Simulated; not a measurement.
# YGe2Rh2, PBE: a self-consistent calculation at fixed positions

Program: an electronic-structure code (development build), plane waves with its own PAW datasets. The cell is strained, with displaced atoms. It was generated, and needn't be a real material.

## Input

Lengths are in Å, energies in eV and positions fractional. Keys for the starting density, mixing and convergence are left out.

```yaml
crystal:
  lattice:
    - [-0.007351, 4.0482, 0.015179]
    - [4.110189, -0.007351, 0.026717]
    - [2.018187, 2.001544, -5.052717]
  atoms:
    - { symbol: "Y", position: [0.055406, 0.955995, 0.021149] }
    - { symbol: Ge, position: [0.361712, 0.338748, 0.262216] }
    - { symbol: Ge, position: [0.646717, 0.579993, 0.766487] }
    - { symbol: Rh, position: [0.759474, 0.258425, 0.498045] }
    - { symbol: Rh, position: [0.245846, 0.75382, 0.504787] }
kpoints:
  mp_grid: { grid: [5, 5, 4], shift: [0.0, 0.5, 0.0] }
magnetization:
  spin_polarized: false
scf:
  occupations: { method: fermi_dirac }
  lower_state_search: "off"
hamiltonian:
  pseudopotentials: { kind: paw }
  xc: pbe
basis:
  ecutwfc: 420
```

## Result

- Free energy: -25248.2141 eV per cell, -5049.6428 eV per atom (its zero depends on the PAW datasets)
- Energy extrapolated to zero smearing: -25248.1762 eV per cell
- Valence electrons: 73
- k-points at the start of the run: 51
- Spin: not polarised

Electrons near each atom are the smooth valence density's integral over a sphere (radii in Å: Y 1.40, Ge 1.40, Rh 1.40). The spheres may overlap, only waves up to 11 Å⁻¹ are summed, and the values aren't ionic charges.

| Atom | Electrons |
|---|---|
| Y 1 | 8.89 |
| Ge 2 | 13.68 |
| Ge 3 | 13.49 |
| Rh 4 | 16.62 |
| Rh 5 | 16.62 |

Long-wave Fourier components of the smooth valence density, as its integral over the cell times exp(-iG·r), in electrons:

| h k l | d, Å | Re | Im |
|---|---|---|---|
| 0 0 1 | 5.073 | -20.3 | -0.86 |
| 0 1 0 | 3.827 | -9.31 | -2.15 |
| 0 1 1 | 3.792 | -8.58 | -1.52 |
| 1 0 0 | 3.770 | -6.28 | -1.94 |
| 1 0 1 | 3.750 | -11.7 | -1.07 |
| 1 -1 0 | 2.889 | 1.24 | -8.63 |
| 1 1 1 | 2.879 | 2.78 | 2.94 |
| 0 1 -1 | 2.628 | 16.1 | 5.84 |
| 1 0 -1 | 2.605 | 16.7 | -0.06 |
| 0 1 2 | 2.595 | 17.3 | 0.96 |
| 1 0 2 | 2.586 | 14.0 | -4.69 |
| 0 0 2 | 2.537 | 4.95 | 1.72 |
| 1 1 0 | 2.519 | 20.8 | -1.64 |
| 1 -1 1 | 2.515 | 23.5 | -3.51 |

This state isn't known to be the ground state.
